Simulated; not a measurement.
# Mn2VGa, PBE: a self-consistent calculation at fixed positions

Program: an electronic-structure code (development build), plane waves with its own PAW datasets. The cell is disordered. It was generated, and needn't be a real material.

## Input

Lengths are in Å, energies in eV and positions fractional. Keys for the starting density, mixing and convergence are left out.

```yaml
crystal:
  lattice:
    - [4.428884, 0.136556, 0.230881]
    - [0.12552, 3.997555, -0.332214]
    - [-0.453615, -0.099597, 3.491341]
  atoms:
    - { symbol: Mn, position: [0.563083, 0.142153, 0.538392] }
    - { symbol: Mn, position: [0.075489, 0.877252, 0.593141] }
    - { symbol: V, position: [0.432839, 0.600084, 0.088042] }
    - { symbol: Ga, position: [0.941445, 0.295265, 0.117243] }
kpoints:
  mp_grid: { grid: [4, 5, 5], shift: [0.5, 0.5, 0.5] }
magnetization:
  spin_polarized: false
scf:
  occupations: { method: gaussian, width: 0.0381 }
  lower_state_search: "off"
hamiltonian:
  pseudopotentials: { kind: paw }
  xc: pbe
basis:
  ecutwfc: 420
```

## Result

- Free energy: -14490.3341 eV per cell, -3622.5835 eV per atom (its zero depends on the PAW datasets)
- Energy extrapolated to zero smearing: -14490.3318 eV per cell
- Valence electrons: 56
- k-points at the start of the run: 50
- Spin: not polarised

Electrons near each atom are the smooth valence density's integral over a sphere (radii in Å: Mn 1.40, V 1.40, Ga 1.40). The spheres may overlap, only waves up to 11 Å⁻¹ are summed, and the values aren't ionic charges.

| Atom | Electrons |
|---|---|
| Mn 1 | 14.61 |
| Mn 2 | 14.57 |
| V 3 | 12.17 |
| Ga 4 | 12.34 |

Long-wave Fourier components of the smooth valence density, as the integral over the cell of the density times exp(-iG·r), in electrons:

| h k l | d, Å | Re | Im |
|---|---|---|---|
| 1 0 0 | 4.418 | 0.18 | -1.26 |
| 0 1 0 | 3.982 | 5.27 | -5.17 |
| 0 0 1 | 3.490 | -5.41 | -2.48 |
| 1 1 0 | 3.033 | 16.1 | 2.29 |
| 1 -1 0 | 2.888 | -7.08 | -0.38 |
| 1 0 -1 | 2.840 | -0.56 | -1.41 |
| 0 1 -1 | 2.781 | -14.0 | -10.9 |
| 1 0 1 | 2.648 | 3.45 | 0.59 |
| 0 1 1 | 2.492 | -22.4 | 8.92 |
| 1 1 -1 | 2.457 | 11.2 | -17.8 |
| 1 -1 1 | 2.262 | 16.5 | 20.8 |
| 2 0 0 | 2.209 | 20.2 | -2.78 |
| 1 -1 -1 | 2.190 | -7.88 | 18.0 |
| 1 1 1 | 2.152 | -7.30 | -15.7 |

This state isn't known to be the ground state. Spin polarisation was switched off, and a magnetic state may lie much lower.
